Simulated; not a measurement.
# F12Ag2Pd2, r2SCAN: a self-consistent calculation at fixed positions

Program: an electronic-structure code (development build), plane waves with its own PAW datasets. The cell is strained, with displaced atoms. It was generated, and needn't be a real material.

## Input

Lengths are in Å, energies in eV and positions fractional. Keys for the starting density, mixing and convergence are left out.

```yaml
crystal:
  lattice:
    - [2.383395, 4.41394, -0.001542]
    - [-4.892905, -0.039389, -0.021014]
    - [-2.17719, -1.329872, 9.553635]
  atoms:
    - { symbol: F, position: [0.351466, 0.961045, 0.121561] }
    - { symbol: F, position: [0.655643, 0.044672, 0.856855] }
    - { symbol: F, position: [0.023668, 0.448218, 0.353157] }
    - { symbol: F, position: [0.948513, 0.508365, 0.6401] }
    - { symbol: Ag, position: [0.517183, 0.516529, 0.486844] }
    - { symbol: F, position: [0.687882, 0.856208, 0.343985] }
    - { symbol: F, position: [0.217203, 0.096741, 0.647468] }
    - { symbol: Ag, position: [0.013515, 0.992265, 0.014506] }
    - { symbol: F, position: [0.403123, 0.19422, 0.380985] }
    - { symbol: F, position: [0.618846, 0.837369, 0.649315] }
    - { symbol: F, position: [0.976498, 0.233294, 0.162126] }
    - { symbol: F, position: [0.044296, 0.739354, 0.874475] }
    - { symbol: F, position: [0.667881, 0.561575, 0.146661] }
    - { symbol: F, position: [0.353417, 0.469626, 0.857056] }
    - { symbol: Pd, position: [0.734584, 0.237379, 0.262543] }
    - { symbol: Pd, position: [0.286365, 0.805484, 0.749691] }
kpoints:
  mp_grid: { grid: [4, 4, 2], shift: [0.5, 0.0, 0.0] }
magnetization:
  spin_polarized: false
scf:
  occupations: { method: fermi_dirac, width: 0.1356 }
  lower_state_search: "off"
hamiltonian:
  pseudopotentials: { kind: paw }
  xc: r2scan
basis:
  ecutwfc: 500
```

## Result

- Free energy: -38877.1577 eV per cell, -2429.8224 eV per atom (its zero depends on the PAW datasets)
- Energy extrapolated to zero smearing: -38876.9517 eV per cell
- Valence electrons: 158
- k-points at the start of the run: 16
- Spin: not polarised

Electrons near each atom are the smooth valence density's integral over a sphere (radii in Å: F 0.96, Ag 1.40, Pd 1.40). The spheres may overlap, only waves up to 11 Å⁻¹ are summed, and the values aren't ionic charges.

| Atom | Electrons |
|---|---|
| F 1 | 6.77 |
| F 2 | 6.73 |
| F 3 | 7.17 |
| F 4 | 6.70 |
| Ag 5 | 18.27 |
| F 6 | 6.88 |
| F 7 | 6.86 |
| Ag 8 | 18.15 |
| F 9 | 6.75 |
| F 10 | 6.65 |
| F 11 | 6.83 |
| F 12 | 6.78 |
| F 13 | 6.73 |
| F 14 | 6.72 |
| Pd 15 | 19.84 |
| Pd 16 | 18.87 |

Long-wave Fourier components of the smooth valence density, as the integral over the cell of the density times exp(-iG·r), in electrons:

| h k l | d, Å | Re | Im |
|---|---|---|---|
| 0 0 1 | 9.559 | -0.79 | -2.92 |
| 0 0 2 | 4.780 | -13.7 | 2.38 |
| 1 0 0 | 4.352 | -5.19 | 1.87 |
| 0 1 0 | 4.251 | 8.34 | 1.62 |
| 1 -1 -1 | 4.195 | -1.81 | 0.77 |
| 1 0 -1 | 4.186 | -3.55 | -3.91 |
| 1 -1 0 | 4.122 | -0.84 | -1.45 |
| 0 1 1 | 4.084 | -4.67 | 8.30 |
| 1 0 1 | 3.769 | 56.0 | -5.84 |
| 0 1 -1 | 3.712 | 59.7 | -1.12 |
| 1 -1 -2 | 3.611 | 57.7 | -2.42 |
| 1 -1 1 | 3.476 | 0.71 | -5.83 |
| 1 0 -2 | 3.466 | 3.02 | 4.79 |
| 0 1 2 | 3.400 | -2.60 | -4.76 |

This state isn't known to be the ground state.
